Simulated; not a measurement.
# GdO2Rb, a composed functional: a self-consistent calculation at fixed positions

Program: an electronic-structure code (development build), plane waves with its own PAW datasets. The cell matches entry 1534332 of the Crystallography Open Database, at 1.030 times its volume per atom.

## Input

Lengths are in Å, energies in eV and positions fractional. Keys for the starting density, mixing and convergence are left out.

```yaml
crystal:
  lattice:
    - [3.583176, 0.0, 0.0]
    - [-1.791588, 3.103124, 0.0]
    - [-1.791588, 1.034375, 6.591378]
  atoms:
    - { symbol: Gd, position: [0.5, 0.5, 0.5] }
    - { symbol: O, position: [0.22, 0.78, 0.66] }
    - { symbol: O, position: [0.78, 0.22, 0.34] }
    - { symbol: Rb, position: [0.0, 0.0, 0.0] }
kpoints:
  mp_grid: { grid: [4, 4, 2], shift: [0, 0, 0] }
magnetization:
  spin_polarized: false
scf:
  occupations: { method: fermi_dirac }
hamiltonian:
  pseudopotentials: { kind: paw }
  xc:
    exchange: pbe
    correlation: pbe
    exx: { coeff: 0.198, omega: 0.19 }
basis:
  ecutwfc: 420
```

## Result

The hybrid ran on the mesh above. Its free energy and density were then corrected to a 6×6×3 mesh, by adding the change that a PBE run showed between the two meshes.

- Free energy: -13733.4878 eV per cell, -3433.3720 eV per atom (its zero depends on the PAW datasets)
- Valence electrons: 39
- Spin: not polarised

Electrons near each atom are the smooth valence density's integral over a sphere (radii in Å: Gd 1.40, O 0.95, Rb 1.40). The spheres may overlap, only waves up to 11 Å⁻¹ are summed, and the values aren't ionic charges.

| Atom | Electrons |
|---|---|
| Gd 1 | 15.89 |
| O 2 | 5.68 |
| O 3 | 5.68 |
| Rb 4 | 7.49 |

Long-wave Fourier components of the smooth valence density, as its integral over the cell times exp(-iG·r), in electrons:

| h k l | d, Å | Re | Im |
|---|---|---|---|
| 0 0 1 | 6.591 | -14.6 | 0.00 |
| 0 0 2 | 3.296 | 11.7 | 0.00 |
| 1 0 0 | 3.066 | -4.58 | 0.00 |
| 1 -1 -1 | 3.066 | -4.58 | 0.00 |
| 0 1 0 | 3.066 | -4.58 | 0.00 |
| 1 0 -1 | 2.961 | 5.94 | 0.00 |
| 0 1 1 | 2.961 | 5.94 | 0.00 |
| 1 -1 0 | 2.961 | 5.94 | 0.00 |
| 1 0 1 | 2.628 | 18.9 | 0.00 |
| 1 -1 -2 | 2.628 | 18.9 | 0.00 |
| 0 1 -1 | 2.628 | 18.9 | 0.00 |
| 0 1 2 | 2.441 | 0.63 | 0.00 |
| 1 0 -2 | 2.441 | 0.62 | 0.00 |
| 1 -1 1 | 2.441 | 0.62 | 0.00 |

A later search on this cell and these settings reached a lower state, so the state above isn't the ground state.
